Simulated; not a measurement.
# Nd2Bi4, a composed functional: a self-consistent calculation at fixed positions

Program: an electronic-structure code (development build), plane waves with its own PAW datasets. The cell is a known structure type with other elements put in, then strained and with its atoms displaced. It was generated, and needn't be a real material.

## Input

Lengths are in Å, energies in eV and positions fractional. Keys for the starting density, mixing and convergence are left out.

```yaml
crystal:
  lattice:
    - [-0.038013, 4.439688, -0.003438]
    - [4.783803, -0.038013, 0.053024]
    - [2.281109, 2.206789, -8.115596]
  atoms:
    - { symbol: Nd, position: [0.997348, 0.994677, 0.998557] }
    - { symbol: Nd, position: [0.774852, 0.224833, 0.49726] }
    - { symbol: Bi, position: [0.434141, 0.428213, 0.166394] }
    - { symbol: Bi, position: [0.175303, 0.661447, 0.662636] }
    - { symbol: Bi, position: [0.341462, 0.829845, 0.320052] }
    - { symbol: Bi, position: [0.548065, 0.591194, 0.83165] }
kpoints:
  mp_grid: { grid: [4, 4, 3], shift: [0.5, 0.0, 0.0] }
magnetization:
  spin_polarized: false
scf:
  occupations: { method: fermi_dirac, width: 0.0981 }
  lower_state_search: "off"
hamiltonian:
  pseudopotentials: { kind: paw }
  xc: { exchange: { slater: 0.19, pbe: 0.81 }, correlation: lda }
basis:
  ecutwfc: 420
```

## Result

- Free energy: -64363.5411 eV per cell, -10727.2569 eV per atom (its zero depends on the PAW datasets)
- Energy extrapolated to zero smearing: -64362.9323 eV per cell
- Valence electrons: 88
- k-points at the start of the run: 24
- Spin: not polarised

Electrons near each atom are the smooth valence density's integral over a sphere (radii in Å: Nd 1.40, Bi 1.40). The spheres may overlap, only waves up to 11 Å⁻¹ are summed, and the values aren't ionic charges.

| Atom | Electrons |
|---|---|
| Nd 1 | 11.59 |
| Nd 2 | 11.58 |
| Bi 3 | 13.24 |
| Bi 4 | 13.30 |
| Bi 5 | 13.23 |
| Bi 6 | 13.32 |

Long-wave Fourier components of the smooth valence density, as its integral over the cell times exp(-iG·r), in electrons:

| h k l | d, Å | Re | Im |
|---|---|---|---|
| 0 0 1 | 8.139 | 0.61 | -0.75 |
| 0 1 0 | 4.616 | -8.62 | 11.1 |
| 0 1 1 | 4.561 | -9.48 | -7.89 |
| 1 0 1 | 4.284 | -8.47 | 8.24 |
| 1 0 0 | 4.282 | -10.2 | -10.3 |
| 0 0 2 | 4.069 | -3.94 | -0.90 |
| 0 1 -1 | 3.628 | 6.82 | 8.90 |
| 0 1 2 | 3.549 | 9.93 | -8.33 |
| 1 0 2 | 3.438 | 11.7 | 9.11 |
| 1 0 -1 | 3.434 | 3.33 | -8.09 |
| 1 -1 0 | 3.281 | 0.10 | 5.54 |
| 1 1 1 | 3.227 | -0.28 | -0.18 |
| 1 -1 1 | 3.060 | 26.5 | -1.54 |
| 1 -1 -1 | 3.026 | 30.4 | -2.28 |

This state isn't known to be the ground state.
